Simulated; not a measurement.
# Ta4In8Co4Ni, r2SCAN +U: a self-consistent calculation at fixed positions

Program: an electronic-structure code (development build), plane waves with its own PAW datasets. The cell is a crystal's, with a point defect. It was generated, and needn't be a real material.

## Input

Lengths are in Å, energies in eV and positions fractional. Keys for the starting density, mixing and convergence are left out.

```yaml
crystal:
  lattice:
    - [7.900101, 0.001767, -0.002424]
    - [0.001358, 6.065867, -0.000963]
    - [-3.406378, -0.001831, 6.736759]
  atoms:
    - { symbol: Ta, position: [0.483405, 0.512735, 0.184609] }
    - { symbol: Ta, position: [0.507174, 0.992283, 0.298118] }
    - { symbol: Ta, position: [0.502232, 0.560899, 0.806893] }
    - { symbol: Ta, position: [0.509057, 0.986413, 0.677102] }
    - { symbol: In, position: [0.184895, 0.771436, 0.101518] }
    - { symbol: In, position: [0.781507, 0.263616, 0.403705] }
    - { symbol: In, position: [0.800407, 0.232598, 0.893295] }
    - { symbol: In, position: [0.180376, 0.73089, 0.592067] }
    - { symbol: In, position: [0.721059, 0.754028, 0.623863] }
    - { symbol: In, position: [0.272446, 0.236211, 0.879667] }
    - { symbol: In, position: [0.287287, 0.261652, 0.373122] }
    - { symbol: In, position: [0.720032, 0.760272, 0.124842] }
    - { symbol: Co, position: [0.386729, 0.663086, 0.432117] }
    - { symbol: Co, position: [0.632772, 0.117467, 0.091754] }
    - { symbol: Co, position: [0.598458, 0.336518, 0.568522] }
    - { symbol: Co, position: [0.388246, 0.867384, 0.941772] }
    - { symbol: Ni, position: [0.993329, 0.060106, 0.284687] }
kpoints:
  mp_grid: { grid: [3, 3, 3], shift: [0.5, 0.5, 0.5] }
magnetization:
  spin_polarized: false
scf:
  occupations: { method: methfessel_paxton, width: 0.2149 }
  lower_state_search: "off"
hamiltonian:
  pseudopotentials: { kind: paw }
  xc: r2scan
  hubbard:
    projectors: all-electron-ortho-atomic
    sites: [{ species: Ni, l: d, u_eff: 5.99 }]
basis:
  ecutwfc: 500
```

## Result

- Free energy: -111026.1819 eV per cell, -6530.9519 eV per atom (its zero depends on the PAW datasets)
- Energy extrapolated to zero smearing: -111026.1725 eV per cell
- Valence electrons: 242
- k-points at the start of the run: 14
- Spin: not polarised

Electrons near each atom are the smooth valence density's integral over a sphere (radii in Å: Ta 1.40, In 1.40, Co 1.39, Ni 1.38). The spheres may overlap, only waves up to 11 Å⁻¹ are summed, and the values aren't ionic charges.

| Atom | Electrons |
|---|---|
| Ta 1 | 11.46 |
| Ta 2 | 11.71 |
| Ta 3 | 11.54 |
| Ta 4 | 11.67 |
| In 5 | 11.74 |
| In 6 | 11.95 |
| In 7 | 11.70 |
| In 8 | 11.68 |
| In 9 | 11.93 |
| In 10 | 11.65 |
| In 11 | 11.95 |
| In 12 | 12.03 |
| Co 13 | 17.50 |
| Co 14 | 17.54 |
| Co 15 | 17.53 |
| Co 16 | 17.50 |
| Ni 17 | 17.69 |

Eigenvalues of the Hubbard occupation matrices (for one spin):

- Ni 17 3d: 0.86 0.88 0.92 0.96 0.96

Long-wave Fourier components of the smooth valence density, as its integral over the cell times exp(-iG·r), in electrons:

| h k l | d, Å | Re | Im |
|---|---|---|---|
| 1 0 0 | 7.049 | -69.7 | 2.49 |
| 0 0 1 | 6.736 | -4.89 | -20.3 |
| 1 0 -1 | 6.573 | -0.40 | 12.8 |
| 0 1 0 | 6.066 | 23.8 | 1.22 |
| 1 1 0 | 4.598 | 39.7 | -3.80 |
| 1 -1 0 | 4.597 | -17.2 | 14.9 |
| 0 1 -1 | 4.508 | 27.3 | 20.4 |
| 0 1 1 | 4.507 | 13.6 | -12.4 |
| 1 1 -1 | 4.459 | -23.4 | 9.75 |
| 1 -1 -1 | 4.456 | -24.1 | 14.2 |
| 1 0 1 | 4.043 | 0.23 | -12.8 |
| 2 0 -1 | 3.937 | -9.60 | 14.4 |
| 1 0 -2 | 3.773 | -43.8 | -13.1 |
| 2 0 0 | 3.525 | -5.03 | -2.96 |

This state isn't known to be the ground state.
